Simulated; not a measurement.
# S4Mo4In2, PBE +U: a self-consistent calculation at fixed positions

Program: an electronic-structure code (development build), plane waves with its own PAW datasets. The cell is a known structure type with other elements put in, then strained and with its atoms displaced. It was generated, and needn't be a real material.

## Input

Lengths are in Å, energies in eV and positions fractional. Keys for the starting density, mixing and convergence are left out.

```yaml
crystal:
  lattice:
    - [6.605861, -0.061129, -0.071256]
    - [-0.029886, 3.325619, 0.034277]
    - [-2.62669, 0.120518, 8.996215]
  atoms:
    - { symbol: S, position: [0.267347, 0.226242, 0.988738] }
    - { symbol: S, position: [0.727994, 0.762682, 0.007748] }
    - { symbol: Mo, position: [0.667453, 0.264292, 0.492591], spin: 2.6 }
    - { symbol: Mo, position: [0.342826, 0.735608, 0.514458], spin: 2.6 }
    - { symbol: In, position: [0.000541, 0.247328, 0.345988] }
    - { symbol: In, position: [0.000472, 0.786915, 0.655748] }
    - { symbol: S, position: [0.51743, 0.255942, 0.698404] }
    - { symbol: S, position: [0.480621, 0.765694, 0.300382] }
    - { symbol: Mo, position: [0.889088, 0.262576, 0.885377], spin: 2.6 }
    - { symbol: Mo, position: [0.112904, 0.731172, 0.112315], spin: 2.6 }
kpoints:
  mp_grid: { grid: [3, 5, 2], shift: [0.0, 0.0, 0.0] }
magnetization:
  spin_polarized: true
scf:
  occupations: { method: cold, width: 0.0112 }
hamiltonian:
  pseudopotentials: { kind: paw }
  xc: pbe
  hubbard:
    projectors: all-electron-ortho-atomic
    sites: [{ species: Mo, l: d, u_eff: 2.92 }]
    double_counting: amf
basis:
  ecutwfc: 420
```

## Result

- Free energy: -34631.2556 eV per cell, -3463.1256 eV per atom (its zero depends on the PAW datasets)
- Energy extrapolated to zero smearing: -34631.2556 eV per cell
- Valence electrons: 106
- k-points at the start of the run: 16
- Spin: collinear
- Total spin moment of the cell: about 0.6 μB

Electrons near each atom are the smooth valence density's integral over a sphere (radii in Å: S 1.32, Mo 1.40, In 1.40). The spheres may overlap, only waves up to 11 Å⁻¹ are summed, and the values aren't ionic charges. The spin moments are the program's own, from other spheres that don't overlap.

| Atom | Electrons | Spin moment, μB |
|---|---|---|
| S 1 | 5.44 | 0.00 |
| S 2 | 5.39 | 0.00 |
| Mo 3 | 12.70 | 0.11 |
| Mo 4 | 12.74 | 0.04 |
| In 5 | 11.53 | 0.03 |
| In 6 | 11.56 | 0.04 |
| S 7 | 5.52 | 0.01 |
| S 8 | 5.45 | 0.01 |
| Mo 9 | 12.73 | 0.01 |
| Mo 10 | 12.72 | 0.04 |

Long-wave Fourier components of the smooth valence density, as its integral over the cell times exp(-iG·r), in electrons:

| h k l | d, Å | Re | Im |
|---|---|---|---|
| 0 0 1 | 8.966 | -12.3 | 0.89 |
| 1 0 0 | 6.321 | 17.1 | 0.15 |
| 1 0 -1 | 6.061 | 24.6 | -0.46 |
| 1 0 1 | 4.578 | 5.56 | -0.56 |
| 0 0 2 | 4.483 | 18.2 | -0.67 |
| 1 0 -2 | 4.292 | 3.87 | -0.47 |
| 0 1 0 | 3.325 | -0.31 | -0.25 |
| 2 0 -1 | 3.296 | 3.55 | -0.75 |
| 1 0 2 | 3.240 | -20.1 | 0.89 |
| 2 0 0 | 3.160 | 11.3 | 0.26 |
| 0 1 1 | 3.139 | 1.82 | 1.54 |
| 0 1 -1 | 3.096 | -2.25 | -0.91 |
| 1 0 -3 | 3.068 | 16.2 | 0.38 |
| 2 0 -2 | 3.030 | -7.08 | -0.31 |

This state isn't known to be the ground state.
